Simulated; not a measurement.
# CaTl3, PBE: a self-consistent calculation at fixed positions

Program: an electronic-structure code (development build), plane waves with its own PAW datasets. The cell is disordered. It was generated, and needn't be a real material.

## Input

Lengths are in Å, energies in eV and positions fractional. Keys for the starting density, mixing and convergence are left out.

```yaml
crystal:
  lattice:
    - [4.987372, -1.799844, 0.077318]
    - [0.828905, 5.139651, -0.542375]
    - [-0.556993, -0.674081, 4.418975]
  atoms:
    - { symbol: Ca, position: [0.949683, 0.792053, 0.476314] }
    - { symbol: Tl, position: [0.394691, 0.922811, 0.043697] }
    - { symbol: Tl, position: [0.463189, 0.389701, 0.625264] }
    - { symbol: Tl, position: [0.950929, 0.215558, 0.096501] }
kpoints:
  mp_grid: { grid: [4, 4, 4], shift: [0.0, 0.5, 0.5] }
magnetization:
  spin_polarized: false
scf:
  occupations: { method: fermi_dirac, width: 0.0272 }
  lower_state_search: "off"
hamiltonian:
  pseudopotentials: { kind: paw }
  xc: pbe
basis:
  ecutwfc: 420
```

## Result

- Free energy: -36149.3333 eV per cell, -9037.3333 eV per atom (its zero depends on the PAW datasets)
- Energy extrapolated to zero smearing: -36149.3310 eV per cell
- Valence electrons: 49
- k-points at the start of the run: 32
- Spin: not polarised

Electrons near each atom are the smooth valence density's integral over a sphere (radii in Å: Ca 1.40, Tl 1.40). The spheres may overlap, only waves up to 11 Å⁻¹ are summed, and the values aren't ionic charges.

| Atom | Electrons |
|---|---|
| Ca 1 | 8.45 |
| Tl 2 | 11.35 |
| Tl 3 | 11.28 |
| Tl 4 | 11.37 |

Long-wave Fourier components of the smooth valence density, as its integral over the cell times exp(-iG·r), in electrons:

| h k l | d, Å | Re | Im |
|---|---|---|---|
| 1 0 0 | 5.181 | -0.89 | -3.13 |
| 0 1 0 | 4.933 | 5.29 | -4.20 |
| 0 0 1 | 4.315 | 3.05 | -2.28 |
| 1 -1 0 | 4.012 | 2.10 | -2.38 |
| 0 1 -1 | 3.829 | 10.7 | 2.57 |
| 1 0 -1 | 3.505 | -1.77 | 5.69 |
| 1 1 0 | 3.251 | 4.89 | -1.46 |
| 1 -1 1 | 3.182 | -9.86 | 18.4 |
| 1 0 1 | 3.154 | 1.23 | -11.3 |
| 1 1 -1 | 2.986 | 5.60 | -22.0 |
| 0 1 1 | 2.870 | 9.86 | -10.5 |
| 1 -1 -1 | 2.743 | -17.6 | 4.70 |
| 2 0 0 | 2.590 | 15.2 | 14.3 |
| 2 -1 0 | 2.518 | -0.12 | 7.45 |

This state isn't known to be the ground state.
